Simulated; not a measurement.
# H2In, r2SCAN: a self-consistent calculation at fixed positions

Program: an electronic-structure code (development build), plane waves with its own PAW datasets. The cell is a known structure type with other elements put in, then strained and with its atoms displaced. It was generated, and needn't be a real material.

## Input

Lengths are in Å, energies in eV and positions fractional. Keys for the starting density, mixing and convergence are left out.

```yaml
crystal:
  lattice:
    - [-1.850061, 1.822625, 2.457194]
    - [1.83725, -1.896078, 2.504919]
    - [1.943191, 1.989208, -2.515001]
  atoms:
    - { symbol: H, position: [0.770605, 0.285729, 0.525837] }
    - { symbol: H, position: [0.283335, 0.761538, 0.506925] }
    - { symbol: In, position: [0.021955, 0.930928, 0.986697] }
kpoints:
  mp_grid: { grid: [6, 6, 7], shift: [0.5, 0.0, 0.5] }
magnetization:
  spin_polarized: false
scf:
  occupations: { method: fermi_dirac }
  lower_state_search: "off"
hamiltonian:
  pseudopotentials: { kind: paw }
  xc: r2scan
basis:
  ecutwfc: 500
```

## Result

- Free energy: -5642.3898 eV per cell, -1880.7966 eV per atom (its zero depends on the PAW datasets)
- Energy extrapolated to zero smearing: -5642.3831 eV per cell
- Valence electrons: 15
- k-points at the start of the run: 126
- Spin: not polarised

Electrons near each atom are the smooth valence density's integral over a sphere (radii in Å: H 0.66, In 1.40). The spheres may overlap, only waves up to 11 Å⁻¹ are summed, and the values aren't ionic charges.

| Atom | Electrons |
|---|---|
| H 1 | 0.64 |
| H 2 | 0.62 |
| In 3 | 11.36 |

Long-wave Fourier components of the smooth valence density, as its integral over the cell times exp(-iG·r), in electrons:

| h k l | d, Å | Re | Im |
|---|---|---|---|
| 0 1 -1 | 3.064 | 7.26 | 2.62 |
| 1 0 -1 | 3.011 | 7.55 | -1.67 |
| 0 1 0 | 2.999 | 6.74 | 3.16 |
| 1 0 0 | 2.978 | 7.38 | -1.02 |
| 0 0 1 | 2.749 | 5.57 | 0.73 |
| 1 -1 0 | 2.618 | 4.26 | -3.59 |
| 1 1 -1 | 2.480 | 4.90 | 1.61 |
| 1 -1 1 | 1.904 | 4.75 | -2.19 |
| 1 -1 -1 | 1.889 | 4.28 | -2.59 |
| 1 1 -2 | 1.865 | 5.08 | 0.47 |
| 1 1 0 | 1.820 | 4.67 | 0.96 |
| 0 2 -1 | 1.817 | 3.67 | 2.76 |
| 2 0 -1 | 1.785 | 4.47 | -1.58 |
| 0 1 -2 | 1.652 | 3.40 | 0.90 |

This state isn't known to be the ground state.
